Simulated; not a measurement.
# Li4Si2F6, PBE: a self-consistent calculation at fixed positions

Program: an electronic-structure code (development build), plane waves with its own PAW datasets. The cell is a known structure type with other elements put in, then strained and with its atoms displaced. It was generated, and needn't be a real material.

## Input

Lengths are in Å, energies in eV and positions fractional. Keys for the starting density, mixing and convergence are left out.

```yaml
crystal:
  lattice:
    - [-0.006922, 5.689197, -0.012631]
    - [4.950858, -2.850615, 0.003556]
    - [0.002732, 0.010867, -4.883276]
  atoms:
    - { symbol: Li, position: [0.509195, 0.348532, 0.004148] }
    - { symbol: Li, position: [0.472917, 0.646462, 0.489302] }
    - { symbol: Li, position: [0.168987, 0.653233, 0.012087] }
    - { symbol: Li, position: [0.821122, 0.346266, 0.505767] }
    - { symbol: Si, position: [0.167753, 0.997795, 0.508992] }
    - { symbol: Si, position: [0.842812, 0.01195, 0.012423] }
    - { symbol: F, position: [0.453304, 0.287507, 0.584286] }
    - { symbol: F, position: [0.542, 0.703901, 0.092313] }
    - { symbol: F, position: [0.158024, 0.703841, 0.585416] }
    - { symbol: F, position: [0.831948, 0.279677, 0.100997] }
    - { symbol: F, position: [0.11822, 0.004057, 0.165937] }
    - { symbol: F, position: [0.881328, 0.999015, 0.648609] }
kpoints:
  mp_grid: { grid: [4, 4, 4], shift: [0.5, 0.0, 0.0] }
magnetization:
  spin_polarized: false
scf:
  occupations: { method: fermi_dirac }
  lower_state_search: "off"
hamiltonian:
  pseudopotentials: { kind: paw }
  xc: pbe
basis:
  ecutwfc: 420
```

## Result

- Free energy: -6937.4028 eV per cell, -578.1169 eV per atom (its zero depends on the PAW datasets)
- Energy extrapolated to zero smearing: -6937.3309 eV per cell
- Valence electrons: 62
- k-points at the start of the run: 32
- Spin: not polarised

Electrons near each atom are the smooth valence density's integral over a sphere (radii in Å: Li 1.40, Si 1.40, F 0.96). The spheres may overlap, only waves up to 11 Å⁻¹ are summed, and the values aren't ionic charges.

| Atom | Electrons |
|---|---|
| Li 1 | 2.95 |
| Li 2 | 3.04 |
| Li 3 | 2.91 |
| Li 4 | 3.07 |
| Si 5 | 6.01 |
| Si 6 | 5.74 |
| F 7 | 6.81 |
| F 8 | 6.77 |
| F 9 | 6.80 |
| F 10 | 6.83 |
| F 11 | 6.88 |
| F 12 | 6.84 |

Long-wave Fourier components of the smooth valence density, as its integral over the cell times exp(-iG·r), in electrons:

| h k l | d, Å | Re | Im |
|---|---|---|---|
| 0 1 0 | 4.947 | 5.65 | -0.52 |
| 1 -1 0 | 4.937 | 3.79 | 0.25 |
| 1 0 0 | 4.927 | 3.57 | -0.26 |
| 0 0 1 | 4.883 | -1.03 | -1.45 |
| 1 -1 1 | 3.478 | 1.38 | 6.52 |
| 0 1 1 | 3.477 | -0.33 | -0.16 |
| 1 0 1 | 3.476 | 0.17 | 6.01 |
| 0 1 -1 | 3.474 | 0.05 | 0.14 |
| 1 -1 -1 | 3.466 | -0.89 | 6.73 |
| 1 0 -1 | 3.461 | -1.20 | 5.74 |
| 1 -2 0 | 2.856 | 18.9 | 0.02 |
| 1 1 0 | 2.850 | 19.7 | 0.69 |
| 2 -1 0 | 2.845 | -17.9 | -0.25 |
| 0 2 0 | 2.474 | -8.40 | -1.60 |

This state isn't known to be the ground state.
